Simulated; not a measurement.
# Pb2Ni3Se2, PBE with spin-orbit coupling: a self-consistent calculation at fixed positions

Program: an electronic-structure code (development build), plane waves with its own PAW datasets. The cell is a known structure type with other elements put in, then strained and with its atoms displaced. It was generated, and needn't be a real material.

## Input

Lengths are in Å, energies in eV and positions fractional. Keys for the starting density, mixing and convergence are left out.

```yaml
crystal:
  lattice:
    - [2.998259, -1.555588, -4.565049]
    - [0.085312, 3.139365, -4.522769]
    - [2.871925, 1.581158, 4.478645]
  atoms:
    - { symbol: Pb, position: [0.998912, 0.999534, 0.000158] }
    - { symbol: Pb, position: [0.5017, 0.487276, 0.498429] }
    - { symbol: Ni, position: [0.487874, 0.004755, 0.500886], spin: 2, spin_axis: [0.51743, 0.28488, 0.80691] }
    - { symbol: Ni, position: [0.002269, 0.494858, 0.501219], spin: 2, spin_axis: [0.51743, 0.28488, 0.80691] }
    - { symbol: Ni, position: [0.003265, 0.995691, 0.501807], spin: 2, spin_axis: [0.51743, 0.28488, 0.80691] }
    - { symbol: Se, position: [0.28731, 0.297003, 0.862552] }
    - { symbol: Se, position: [0.717707, 0.705784, 0.146709] }
kpoints:
  mp_grid: { grid: [4, 4, 4], shift: [0.5, 0.5, 0.5] }
magnetization:
  noncollinear: true
  spin_orbit: true
scf:
  occupations: { method: fermi_dirac, width: 0.0446 }
hamiltonian:
  pseudopotentials: { kind: paw_fr }
  xc: pbe
basis:
  ecutwfc: 420
```

## Result

- Free energy: -52349.8620 eV per cell, -7478.5517 eV per atom (its zero depends on the PAW datasets)
- Energy extrapolated to zero smearing: -52349.8459 eV per cell
- Valence electrons: 114
- k-points at the start of the run: 64
- Spin: spinor wavefunctions, with every site's spin moment under 0.01 μB

Electrons near each atom are the smooth valence density's integral over a sphere (radii in Å: Pb 1.40, Ni 1.38, Se 1.40). The spheres may overlap, only waves up to 11 Å⁻¹ are summed, and the values aren't ionic charges.

| Atom | Electrons |
|---|---|
| Pb 1 | 12.04 |
| Pb 2 | 12.09 |
| Ni 3 | 17.89 |
| Ni 4 | 17.84 |
| Ni 5 | 17.69 |
| Se 6 | 15.25 |
| Se 7 | 15.21 |

Long-wave Fourier components of the smooth valence density, as its integral over the cell times exp(-iG·r), in electrons:

| h k l | d, Å | Re | Im |
|---|---|---|---|
| 1 0 0 | 4.697 | 10.1 | -1.49 |
| 0 0 1 | 4.653 | -30.8 | -0.21 |
| 1 1 -1 | 4.521 | 11.2 | 0.42 |
| 0 1 0 | 4.447 | 8.29 | -1.27 |
| 1 1 0 | 4.075 | -18.3 | 0.42 |
| 0 1 -1 | 3.955 | -19.5 | 0.62 |
| 1 0 -1 | 3.867 | -18.8 | 1.06 |
| 1 0 1 | 2.934 | 14.4 | 1.11 |
| 2 1 -1 | 2.833 | 21.7 | -1.29 |
| 0 1 1 | 2.778 | 12.3 | 0.78 |
| 1 1 -2 | 2.773 | 14.2 | 0.08 |
| 1 -1 0 | 2.757 | 21.0 | -2.13 |
| 1 2 -1 | 2.752 | 20.8 | -0.12 |
| 2 1 0 | 2.496 | 24.9 | 0.54 |

This state isn't known to be the ground state.
